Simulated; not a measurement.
# Se4Cm2, a composed functional: a self-consistent calculation at fixed positions

Program: an electronic-structure code (development build), plane waves with its own PAW datasets. The cell matches entry 9008340 of the Crystallography Open Database, at 1.050 times its volume per atom.

## Input

Lengths are in Å, energies in eV and positions fractional. Keys for the starting density, mixing and convergence are left out.

```yaml
crystal:
  lattice:
    - [4.16306233, 0.0, 0.0]
    - [0.0, 4.16306233, 0.0]
    - [0.0, 0.0, 8.50602263]
  atoms:
    - { symbol: Se, position: [0.0, 0.0, 0.0] }
    - { symbol: Se, position: [0.5, 0.5, 0.0] }
    - { symbol: Se, position: [0.5, 0.0, 0.63] }
    - { symbol: Se, position: [0.0, 0.5, 0.37] }
    - { symbol: Cm, position: [0.5, 0.0, 0.27] }
    - { symbol: Cm, position: [0.0, 0.5, 0.73] }
kpoints:
  mp_grid: { grid: [4, 4, 2], shift: [0.0, 0.0, 0.0] }
magnetization:
  spin_polarized: false
scf:
  occupations: { method: fermi_dirac }
  lower_state_search: "off"
hamiltonian:
  pseudopotentials: { kind: paw }
  xc: { exchange: { slater: 0.41, pbe: 0.59 }, correlation: pbe }
basis:
  ecutwfc: 420
```

## Result

- Free energy: -53629.3094 eV per cell, -8938.2182 eV per atom (its zero depends on the PAW datasets)
- Energy extrapolated to zero smearing: -53628.6288 eV per cell
- Valence electrons: 100
- k-points at the start of the run: 12
- Spin: not polarised

Electrons near each atom are the smooth valence density's integral over a sphere (radii in Å: Se 1.40, Cm 1.40). The spheres may overlap, only waves up to 11 Å⁻¹ are summed, and the values aren't ionic charges.

| Atom | Electrons |
|---|---|
| Se 1 | 14.85 |
| Se 2 | 14.85 |
| Se 3 | 14.95 |
| Se 4 | 14.95 |
| Cm 5 | 15.39 |
| Cm 6 | 15.39 |

Long-wave Fourier components of the smooth valence density, as its integral over the cell times exp(-iG·r), in electrons:

| h k l | d, Å | Re | Im |
|---|---|---|---|
| 0 0 1 | 8.506 | 5.38 | 0.00 |
| 0 0 2 | 4.253 | -0.36 | 0.00 |
| 0 1 1 | 3.739 | 0.00 | -5.08 |
| 0 1 -1 | 3.739 | 0.00 | 5.08 |
| 1 0 1 | 3.739 | 0.00 | 5.08 |
| 1 0 -1 | 3.739 | 0.00 | -5.08 |
| 0 1 2 | 2.975 | 0.00 | -16.9 |
| 0 1 -2 | 2.975 | 0.00 | 16.9 |
| 1 0 2 | 2.975 | 0.00 | 16.9 |
| 1 0 -2 | 2.975 | 0.00 | -16.9 |
| 1 1 0 | 2.944 | -18.9 | 0.00 |
| 1 -1 0 | 2.944 | -18.9 | 0.00 |
| 0 0 3 | 2.835 | 43.4 | 0.00 |
| 1 1 1 | 2.782 | 36.9 | 0.00 |

This state isn't known to be the ground state.
